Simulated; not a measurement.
# F6FeSn, PBE with spin-orbit coupling: a self-consistent calculation at fixed positions

Program: an electronic-structure code (development build), plane waves with its own PAW datasets. The cell matches entry 1537432 of the Crystallography Open Database, at 0.989 times its volume per atom.

## Input

Lengths are in Å, energies in eV and positions fractional. Keys for the starting density, mixing and convergence are left out.

```yaml
crystal:
  lattice:
    - [2.62508641, 1.51559638, 4.6700337]
    - [-2.62508641, 1.51559638, 4.6700337]
    - [0.0, -3.03119275, 4.6700337]
  atoms:
    - { symbol: F, position: [0.421, 0.809, 0.019] }
    - { symbol: F, position: [0.019, 0.421, 0.809] }
    - { symbol: F, position: [0.809, 0.019, 0.421] }
    - { symbol: F, position: [0.579, 0.191, 0.981] }
    - { symbol: F, position: [0.981, 0.579, 0.191] }
    - { symbol: F, position: [0.191, 0.981, 0.579] }
    - { symbol: Fe, position: [0.5, 0.5, 0.5], spin: 4, spin_axis: [0.4715, 0.27222, 0.8388] }
    - { symbol: Sn, position: [0.0, 0.0, 0.0] }
kpoints:
  mp_grid: { grid: [4, 4, 4], shift: [0.0, 0.0, 0.0] }
magnetization:
  noncollinear: true
  spin_orbit: true
scf:
  occupations: { method: fermi_dirac, width: 0.0562 }
hamiltonian:
  pseudopotentials: { kind: paw_fr }
  xc: pbe
basis:
  ecutwfc: 420
```

## Result

- Free energy: -15356.8720 eV per cell, -1919.6090 eV per atom (its zero depends on the PAW datasets)
- Energy extrapolated to zero smearing: -15356.8566 eV per cell
- Valence electrons: 72
- k-points at the start of the run: 36
- Spin: spinor wavefunctions
- Total spin moment of the cell: about (0.1, 4.0, 0.0) μB

Electrons near each atom are the smooth valence density's integral over a sphere (radii in Å: F 0.96, Fe 1.40, Sn 1.40). The spheres may overlap, only waves up to 11 Å⁻¹ are summed, and the values aren't ionic charges. The spin moments are the program's own, under a smooth weight round each atom that overlaps its neighbours', so an atom can show some of a neighbour's spin and they needn't add up to the total.

| Atom | Electrons | Spin moment (x, y, z), μB |
|---|---|---|
| F 1 | 6.69 | 0.00, 0.05, 0.00 |
| F 2 | 6.69 | 0.00, 0.06, 0.00 |
| F 3 | 6.69 | 0.00, 0.05, 0.00 |
| F 4 | 6.69 | 0.00, 0.05, 0.00 |
| F 5 | 6.69 | 0.00, 0.06, 0.00 |
| F 6 | 6.69 | 0.00, 0.05, 0.00 |
| Fe 7 | 14.45 | 0.09, 3.53, 0.01 |
| Sn 8 | 12.74 | 0.00, 0.01, 0.00 |

Long-wave Fourier components of the smooth valence density, as its integral over the cell times exp(-iG·r), in electrons:

| h k l | d, Å | Re | Im |
|---|---|---|---|
| 1 1 1 | 4.670 | -2.54 | 0.00 |
| 0 0 1 | 4.325 | 3.07 | 0.00 |
| 0 1 0 | 4.325 | 3.09 | 0.00 |
| 1 0 0 | 4.325 | 3.09 | 0.00 |
| 1 1 0 | 3.814 | 17.8 | 0.00 |
| 0 1 1 | 3.814 | 17.7 | 0.00 |
| 1 0 1 | 3.814 | 17.7 | 0.00 |
| 1 1 2 | 2.775 | 21.8 | 0.00 |
| 1 2 1 | 2.775 | 21.7 | 0.00 |
| 2 1 1 | 2.775 | 21.8 | 0.00 |
| 0 1 -1 | 2.625 | 4.25 | 0.00 |
| 1 0 -1 | 2.625 | 4.25 | 0.00 |
| 1 -1 0 | 2.625 | 4.20 | 0.00 |
| 2 2 1 | 2.385 | -7.77 | 0.00 |

This state isn't known to be the ground state.
